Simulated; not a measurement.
# O4Na2Mn2, PBE +U: a self-consistent calculation at fixed positions

Program: an electronic-structure code (development build), plane waves with its own PAW datasets. The cell is strained, with displaced atoms. It was generated, and needn't be a real material.

## Input

Lengths are in Å, energies in eV and positions fractional. Keys for the starting density, mixing and convergence are left out.

```yaml
crystal:
  lattice:
    - [2.925525, -0.003993, -0.014061]
    - [-0.008851, 6.499054, -0.009006]
    - [-0.023534, -0.006799, 4.915196]
  atoms:
    - { symbol: O, position: [0.281839, 0.179931, 0.742318] }
    - { symbol: O, position: [0.748336, 0.840815, 0.259404] }
    - { symbol: Na, position: [0.253701, 0.129079, 0.255815] }
    - { symbol: Na, position: [0.740283, 0.871925, 0.771441] }
    - { symbol: O, position: [0.265596, 0.601347, 0.733284] }
    - { symbol: O, position: [0.776119, 0.436046, 0.251028] }
    - { symbol: Mn, position: [0.258528, 0.623294, 0.270955] }
    - { symbol: Mn, position: [0.746733, 0.387112, 0.726438] }
kpoints:
  mp_grid: { grid: [6, 3, 4], shift: [0.5, 0.0, 0.5] }
magnetization:
  spin_polarized: true
scf:
  occupations: { method: fermi_dirac }
hamiltonian:
  pseudopotentials: { kind: paw }
  xc: pbe
  hubbard:
    projectors: all-electron-ortho-atomic
    sites: [{ species: Mn, l: d, u_eff: 1.54 }]
basis:
  ecutwfc: 420
```

## Result

- Free energy: -13042.2346 eV per cell, -1630.2793 eV per atom (its zero depends on the PAW datasets)
- Energy extrapolated to zero smearing: -13042.2335 eV per cell
- Valence electrons: 72
- k-points at the start of the run: 36
- Spin: collinear
- Total spin moment of the cell: about 0.0 μB

Electrons near each atom are the smooth valence density's integral over a sphere (radii in Å: O 0.95, Na 1.40, Mn 1.40). The spheres may overlap, only waves up to 11 Å⁻¹ are summed, and the values aren't ionic charges. The spin moments are the program's own, from other spheres that don't overlap.

| Atom | Electrons | Spin moment, μB |
|---|---|---|
| O 1 | 5.65 | 0.01 |
| O 2 | 5.64 | 0.00 |
| Na 3 | 8.42 | 0.00 |
| Na 4 | 8.47 | 0.00 |
| O 5 | 5.66 | -0.08 |
| O 6 | 5.72 | 0.05 |
| Mn 7 | 14.85 | -3.17 |
| Mn 8 | 14.63 | 3.24 |

Long-wave Fourier components of the smooth valence density, as the integral over the cell of the density times exp(-iG·r), in electrons:

| h k l | d, Å | Re | Im |
|---|---|---|---|
| 0 1 0 | 6.499 | -12.9 | 1.46 |
| 0 0 1 | 4.915 | -3.97 | -0.13 |
| 0 1 -1 | 3.925 | -5.95 | 1.10 |
| 0 1 1 | 3.915 | 12.1 | 0.13 |
| 0 2 0 | 3.249 | 0.87 | -0.56 |
| 1 0 0 | 2.925 | -1.97 | 0.07 |
| 0 2 -1 | 2.714 | 17.3 | 2.60 |
| 0 2 1 | 2.707 | -17.7 | -0.03 |
| 1 -1 0 | 2.670 | -1.07 | -0.14 |
| 1 1 0 | 2.665 | -0.02 | -0.53 |
| 1 0 -1 | 2.525 | 14.9 | 2.97 |
| 1 0 1 | 2.503 | -14.6 | -0.47 |
| 0 0 2 | 2.458 | -44.3 | 1.10 |
| 1 -1 -1 | 2.354 | -0.69 | 0.57 |

This state isn't known to be the ground state.
